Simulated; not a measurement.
# O4ErYRb2, PBE: a self-consistent calculation at fixed positions

Program: an electronic-structure code (development build), plane waves with its own PAW datasets. The cell is a crystal's, with a point defect. It was generated, and needn't be a real material.

## Input

Lengths are in Å, energies in eV and positions fractional. Keys for the starting density, mixing and convergence are left out.

```yaml
crystal:
  lattice:
    - [5.172575, 3.060502, 0.032463]
    - [-1.768939, 3.138006, -0.06656]
    - [-1.653761, 0.96844, 6.446157]
  atoms:
    - { symbol: O, position: [0.076621, 0.668556, 0.64184] }
    - { symbol: O, position: [0.578391, 0.182148, 0.660612] }
    - { symbol: O, position: [0.403396, 0.852339, 0.342296] }
    - { symbol: O, position: [0.881757, 0.307014, 0.332943] }
    - { symbol: Er, position: [0.233114, 0.227464, 0.51558] }
    - { symbol: "Y", position: [0.734524, 0.752845, 0.517507] }
    - { symbol: Rb, position: [0.988983, 0.019782, 0.995759] }
    - { symbol: Rb, position: [0.474323, 0.503822, 0.00794] }
kpoints:
  mp_grid: { grid: [3, 5, 3], shift: [0.5, 0.5, 0.0] }
magnetization:
  spin_polarized: false
scf:
  occupations: { method: fermi_dirac }
  lower_state_search: "off"
hamiltonian:
  pseudopotentials: { kind: paw }
  xc: pbe
basis:
  ecutwfc: 420
```

## Result

- Free energy: -24748.5365 eV per cell, -3093.5671 eV per atom (its zero depends on the PAW datasets)
- Energy extrapolated to zero smearing: -24748.2275 eV per cell
- Valence electrons: 75
- k-points at the start of the run: 23
- Spin: not polarised

Electrons near each atom are the smooth valence density's integral over a sphere (radii in Å: O 0.95, Er 1.40, Y 1.40, Rb 1.40). The spheres may overlap, only waves up to 11 Å⁻¹ are summed, and the values aren't ionic charges.

| Atom | Electrons |
|---|---|
| O 1 | 5.72 |
| O 2 | 5.69 |
| O 3 | 5.65 |
| O 4 | 5.62 |
| Er 5 | 20.19 |
| Y 6 | 9.19 |
| Rb 7 | 7.50 |
| Rb 8 | 7.50 |

Long-wave Fourier components of the smooth valence density, as its integral over the cell times exp(-iG·r), in electrons:

| h k l | d, Å | Re | Im |
|---|---|---|---|
| 0 0 1 | 6.481 | -26.8 | 2.19 |
| 1 0 0 | 5.948 | 0.78 | -10.5 |
| 1 0 -1 | 4.729 | -2.36 | 9.15 |
| 1 0 1 | 4.102 | 0.13 | 9.96 |
| 0 1 0 | 3.503 | 3.19 | -10.9 |
| 0 1 1 | 3.435 | -2.05 | 8.20 |
| 0 0 2 | 3.241 | 22.0 | -4.93 |
| 1 1 0 | 3.091 | -9.36 | -3.35 |
| 1 0 -2 | 3.032 | 3.91 | -10.0 |
| 1 -1 -1 | 3.005 | -9.96 | -0.28 |
| 2 0 0 | 2.974 | -4.01 | -0.90 |
| 1 -1 0 | 2.950 | 11.7 | -0.12 |
| 1 1 1 | 2.945 | 11.8 | 0.35 |
| 2 0 -1 | 2.861 | 8.47 | 5.00 |

This state isn't known to be the ground state.
